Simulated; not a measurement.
# K2F2Si2O8, a composed functional: a self-consistent calculation at fixed positions

Program: an electronic-structure code (development build), plane waves with its own PAW datasets. The cell is a known structure type with other elements put in, then strained and with its atoms displaced. It was generated, and needn't be a real material.

## Input

Lengths are in Å, energies in eV and positions fractional. Keys for the starting density, mixing and convergence are left out.

```yaml
crystal:
  lattice:
    - [2.563943, 4.257349, -0.027418]
    - [-2.579811, 4.266511, 0.101437]
    - [-0.217533, 0.072145, 9.193093]
  atoms:
    - { symbol: K, position: [0.994249, 0.99994, 0.253085] }
    - { symbol: K, position: [0.032735, 0.968508, 0.74798] }
    - { symbol: F, position: [0.357809, 0.30969, 0.072357] }
    - { symbol: F, position: [0.644305, 0.681224, 0.55739] }
    - { symbol: Si, position: [0.333381, 0.37222, 0.436841] }
    - { symbol: Si, position: [0.692205, 0.634208, 0.947918] }
    - { symbol: O, position: [0.599426, 0.422109, 0.993785] }
    - { symbol: O, position: [0.972572, 0.622966, 0.985303] }
    - { symbol: O, position: [0.381765, 0.967332, 0.003817] }
    - { symbol: O, position: [0.00703, 0.635566, 0.494548] }
    - { symbol: O, position: [0.622201, 0.377457, 0.47968] }
    - { symbol: O, position: [0.396151, 0.005156, 0.495425] }
    - { symbol: O, position: [0.33088, 0.357529, 0.264371] }
    - { symbol: O, position: [0.671717, 0.653197, 0.762156] }
kpoints:
  mp_grid: { grid: [4, 4, 2], shift: [0.5, 0.0, 0.0] }
magnetization:
  spin_polarized: false
scf:
  occupations: { method: fermi_dirac, width: 0.0595 }
  lower_state_search: "off"
hamiltonian:
  pseudopotentials: { kind: paw }
  xc: { exchange: { rpbe: 0.25, slater: 0.75 }, correlation: lyp }
basis:
  ecutwfc: 420
```

## Result

- Free energy: -10192.7226 eV per cell, -728.0516 eV per atom (its zero depends on the PAW datasets)
- Energy extrapolated to zero smearing: -10192.6520 eV per cell
- Valence electrons: 88
- k-points at the start of the run: 16
- Spin: not polarised

Electrons near each atom are the smooth valence density's integral over a sphere (radii in Å: K 1.40, F 0.96, Si 1.40, O 0.95). The spheres may overlap, only waves up to 11 Å⁻¹ are summed, and the values aren't ionic charges.

| Atom | Electrons |
|---|---|
| K 1 | 7.81 |
| K 2 | 7.81 |
| F 3 | 6.42 |
| F 4 | 6.48 |
| Si 5 | 7.42 |
| Si 6 | 8.97 |
| O 7 | 5.83 |
| O 8 | 5.84 |
| O 9 | 5.46 |
| O 10 | 5.60 |
| O 11 | 5.74 |
| O 12 | 5.54 |
| O 13 | 5.67 |
| O 14 | 5.55 |

Long-wave Fourier components of the smooth valence density, as its integral over the cell times exp(-iG·r), in electrons:

| h k l | d, Å | Re | Im |
|---|---|---|---|
| 0 0 1 | 9.184 | -0.43 | -1.27 |
| 0 0 2 | 4.592 | 19.1 | -0.92 |
| 0 1 0 | 4.407 | -6.14 | 3.89 |
| 1 0 0 | 4.395 | -6.64 | -0.16 |
| 1 1 0 | 4.261 | -2.90 | -0.40 |
| 0 1 1 | 4.053 | -16.2 | -4.53 |
| 1 0 -1 | 4.017 | 12.0 | -5.71 |
| 1 0 1 | 3.914 | -12.1 | -3.25 |
| 0 1 -1 | 3.898 | 13.9 | -4.80 |
| 1 1 1 | 3.890 | 13.7 | 1.99 |
| 1 1 -1 | 3.842 | -14.8 | 3.37 |
| 0 1 2 | 3.262 | -14.3 | 0.70 |
| 1 0 -2 | 3.229 | -14.5 | -1.22 |
| 1 1 2 | 3.150 | -15.1 | 1.30 |

This state isn't known to be the ground state.
